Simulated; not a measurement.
# F6Cs2Ge, PBE: a self-consistent calculation at fixed positions

Program: an electronic-structure code (development build), plane waves with its own PAW datasets. The cell is a crystal's, with a point defect. It was generated, and needn't be a real material.

## Input

Lengths are in Å, energies in eV and positions fractional. Keys for the starting density, mixing and convergence are left out.

```yaml
crystal:
  lattice:
    - [0.036679, 4.4487, 4.480771]
    - [4.505012, -0.005364, 4.522814]
    - [4.528926, 4.514657, -0.029278]
  atoms:
    - { symbol: F, position: [0.99568, 0.007947, 0.006174] }
    - { symbol: Cs, position: [0.238595, 0.253784, 0.25343] }
    - { symbol: Cs, position: [0.745951, 0.742062, 0.751684] }
    - { symbol: Ge, position: [0.807651, 0.195632, 0.20069] }
    - { symbol: F, position: [0.201699, 0.796187, 0.204262] }
    - { symbol: F, position: [0.186841, 0.81023, 0.809053] }
    - { symbol: F, position: [0.807343, 0.199624, 0.803177] }
    - { symbol: F, position: [0.196721, 0.190858, 0.797858] }
    - { symbol: F, position: [0.809196, 0.799077, 0.180197] }
kpoints:
  mp_grid: { grid: [4, 4, 4], shift: [0.5, 0.0, 0.0] }
magnetization:
  spin_polarized: false
scf:
  occupations: { method: fermi_dirac }
  lower_state_search: "off"
hamiltonian:
  pseudopotentials: { kind: paw }
  xc: pbe
basis:
  ecutwfc: 420
```

## Result

- Free energy: -20476.5503 eV per cell, -2275.1723 eV per atom (its zero depends on the PAW datasets)
- Energy extrapolated to zero smearing: -20476.3869 eV per cell
- Valence electrons: 74
- k-points at the start of the run: 32
- Spin: not polarised

Electrons near each atom are the smooth valence density's integral over a sphere (radii in Å: F 0.96, Cs 1.40, Ge 1.40). The spheres may overlap, only waves up to 11 Å⁻¹ are summed, and the values aren't ionic charges.

| Atom | Electrons |
|---|---|
| F 1 | 6.75 |
| Cs 2 | 6.69 |
| Cs 3 | 6.69 |
| Ge 4 | 13.05 |
| F 5 | 6.59 |
| F 6 | 6.61 |
| F 7 | 6.60 |
| F 8 | 6.60 |
| F 9 | 6.59 |

Long-wave Fourier components of the smooth valence density, as its integral over the cell times exp(-iG·r), in electrons:

| h k l | d, Å | Re | Im |
|---|---|---|---|
| 0 0 1 | 5.242 | 20.9 | -5.02 |
| 0 1 0 | 5.205 | 20.4 | -4.97 |
| 1 1 1 | 5.197 | 20.6 | -5.21 |
| 1 0 0 | 5.140 | 21.9 | 4.80 |
| 1 1 0 | 4.516 | 16.2 | -1.23 |
| 0 1 1 | 4.498 | 7.30 | -1.88 |
| 1 0 1 | 4.484 | 15.7 | 0.32 |
| 0 1 -1 | 3.207 | 9.86 | 0.41 |
| 1 1 2 | 3.197 | 1.78 | 0.14 |
| 1 2 1 | 3.192 | 2.21 | -3.50 |
| 1 0 -1 | 3.182 | 3.02 | 3.66 |
| 2 1 1 | 3.157 | 9.77 | 0.00 |
| 1 -1 0 | 3.154 | 2.45 | 2.82 |
| 1 1 -1 | 2.734 | 3.63 | 4.43 |

This state isn't known to be the ground state.
